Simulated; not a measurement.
# La2O2F2, PBE with spin-orbit coupling: a self-consistent calculation at fixed positions

Program: an electronic-structure code (development build), plane waves with its own PAW datasets. The cell is a known structure type with other elements put in, at an estimated volume, with no exact symmetry. It was generated, and needn't be a real material.

## Input

Lengths are in Å, energies in eV and positions fractional. Keys for the starting density, mixing and convergence are left out.

```yaml
crystal:
  lattice:
    - [4.15057646, -0.08282887, 0.04540433]
    - [-2.14702026, 3.31533788, -0.05329364]
    - [-2.02368508, 1.0739719, 6.89396776]
  atoms:
    - { symbol: La, position: [0.238032, 0.694166, 0.737953] }
    - { symbol: La, position: [0.728031, 0.18457, 0.290095] }
    - { symbol: O, position: [0.460419, 0.724753, 0.113956] }
    - { symbol: O, position: [0.646133, 0.387113, 0.880084] }
    - { symbol: F, position: [0.083178, 0.800918, 0.350159] }
    - { symbol: F, position: [0.890479, 0.110668, 0.64465] }
kpoints:
  mp_grid: { grid: [5, 6, 3], shift: [0.0, 0.0, 0.5] }
magnetization:
  noncollinear: true
  spin_orbit: true
scf:
  occupations: { method: fermi_dirac }
hamiltonian:
  pseudopotentials: { kind: paw_fr }
  xc: pbe
basis:
  ecutwfc: 420
```

## Result

- Free energy: -15270.1578 eV per cell, -2545.0263 eV per atom (its zero depends on the PAW datasets)
- Energy extrapolated to zero smearing: -15270.1577 eV per cell
- Valence electrons: 48
- k-points at the start of the run: 46
- Spin: spinor wavefunctions, with every site's spin moment under 0.01 μB

Electrons near each atom are the smooth valence density's integral over a sphere (radii in Å: La 1.40, O 0.95, F 0.96). The spheres may overlap, only waves up to 11 Å⁻¹ are summed, and the values aren't ionic charges.

| Atom | Electrons |
|---|---|
| La 1 | 8.35 |
| La 2 | 8.53 |
| O 3 | 5.64 |
| O 4 | 5.58 |
| F 5 | 6.82 |
| F 6 | 6.82 |

Long-wave Fourier components of the smooth valence density, as its integral over the cell times exp(-iG·r), in electrons:

| h k l | d, Å | Re | Im |
|---|---|---|---|
| 0 0 1 | 6.925 | -2.07 | 0.28 |
| 1 -1 -1 | 3.503 | 3.64 | -2.34 |
| 0 0 2 | 3.462 | -11.8 | 1.63 |
| 1 -1 0 | 3.406 | -10.4 | 2.68 |
| 1 0 0 | 3.397 | 1.43 | 3.53 |
| 1 0 -1 | 3.256 | -11.7 | -0.99 |
| 0 1 0 | 3.240 | 2.01 | 3.51 |
| 0 1 1 | 3.105 | -2.78 | -2.12 |
| 1 -1 -2 | 2.905 | -11.8 | 1.83 |
| 1 0 1 | 2.879 | -11.0 | 1.84 |
| 0 1 -1 | 2.790 | -11.6 | 3.49 |
| 1 -1 1 | 2.746 | -1.55 | 1.23 |
| 1 0 -2 | 2.638 | -1.81 | -1.16 |
| 0 1 2 | 2.549 | -0.85 | -4.55 |

This state isn't known to be the ground state.
